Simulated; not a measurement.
# CdAg2I4, a composed functional: a self-consistent calculation at fixed positions

Program: an electronic-structure code (development build), plane waves with its own PAW datasets. The cell is a known structure type with other elements put in, at an estimated volume. It was generated, and needn't be a real material.

## Input

Lengths are in Å, energies in eV and positions fractional. Keys for the starting density, mixing and convergence are left out.

```yaml
crystal:
  lattice:
    - [0.0, 6.366317, 0.0]
    - [6.366317, 0.0, 0.0]
    - [3.183158, 3.183158, -6.365813]
  atoms:
    - { symbol: Cd, position: [0.0, 0.0, 0.0] }
    - { symbol: Ag, position: [0.5, 0.5, 0.0] }
    - { symbol: I, position: [0.37, 0.39, 0.74] }
    - { symbol: I, position: [0.61, 0.11, 0.26] }
    - { symbol: I, position: [0.89, 0.87, 0.74] }
    - { symbol: I, position: [0.13, 0.63, 0.26] }
    - { symbol: Ag, position: [0.75, 0.25, 0.5] }
kpoints:
  mp_grid: { grid: [3, 3, 3], shift: [0.0, 0.0, 0.0] }
magnetization:
  spin_polarized: false
scf:
  occupations: { method: fermi_dirac, width: 0.0239 }
  lower_state_search: "off"
hamiltonian:
  pseudopotentials: { kind: paw }
  xc: { exchange: r2scan, correlation: pbesol }
basis:
  ecutwfc: 500
```

## Result

- Free energy: -53656.5967 eV per cell, -7665.2281 eV per atom (its zero depends on the PAW datasets)
- Energy extrapolated to zero smearing: -53656.5967 eV per cell
- Valence electrons: 126
- k-points at the start of the run: 6
- Spin: not polarised

Electrons near each atom are the smooth valence density's integral over a sphere (radii in Å: Cd 1.40, Ag 1.40, I 1.40). The spheres may overlap, only waves up to 11 Å⁻¹ are summed, and the values aren't ionic charges.

| Atom | Electrons |
|---|---|
| Cd 1 | 18.65 |
| Ag 2 | 18.02 |
| I 3 | 15.14 |
| I 4 | 15.14 |
| I 5 | 15.14 |
| I 6 | 15.14 |
| Ag 7 | 18.02 |

Long-wave Fourier components of the smooth valence density, as the integral over the cell of the density times exp(-iG·r), in electrons:

| h k l | d, Å | Re | Im |
|---|---|---|---|
| 0 0 1 | 6.366 | 14.2 | 0.00 |
| 0 1 0 | 5.694 | 0.76 | -14.1 |
| 0 1 1 | 5.694 | 0.76 | 14.1 |
| 1 0 0 | 5.694 | 0.76 | 14.1 |
| 1 0 1 | 5.694 | 0.76 | -14.1 |
| 1 1 1 | 4.502 | 16.0 | 0.00 |
| 1 -1 0 | 4.502 | 16.0 | 0.00 |
| 1 1 0 | 3.675 | 43.7 | 46.9 |
| 1 1 2 | 3.675 | 43.7 | -46.9 |
| 1 -1 1 | 3.675 | 43.7 | 46.9 |
| 1 -1 -1 | 3.675 | 43.7 | -46.9 |
| 0 1 2 | 3.531 | 0.69 | -15.8 |
| 0 1 -1 | 3.531 | 0.69 | 15.8 |
| 1 0 2 | 3.531 | 0.69 | 15.8 |

This state isn't known to be the ground state.
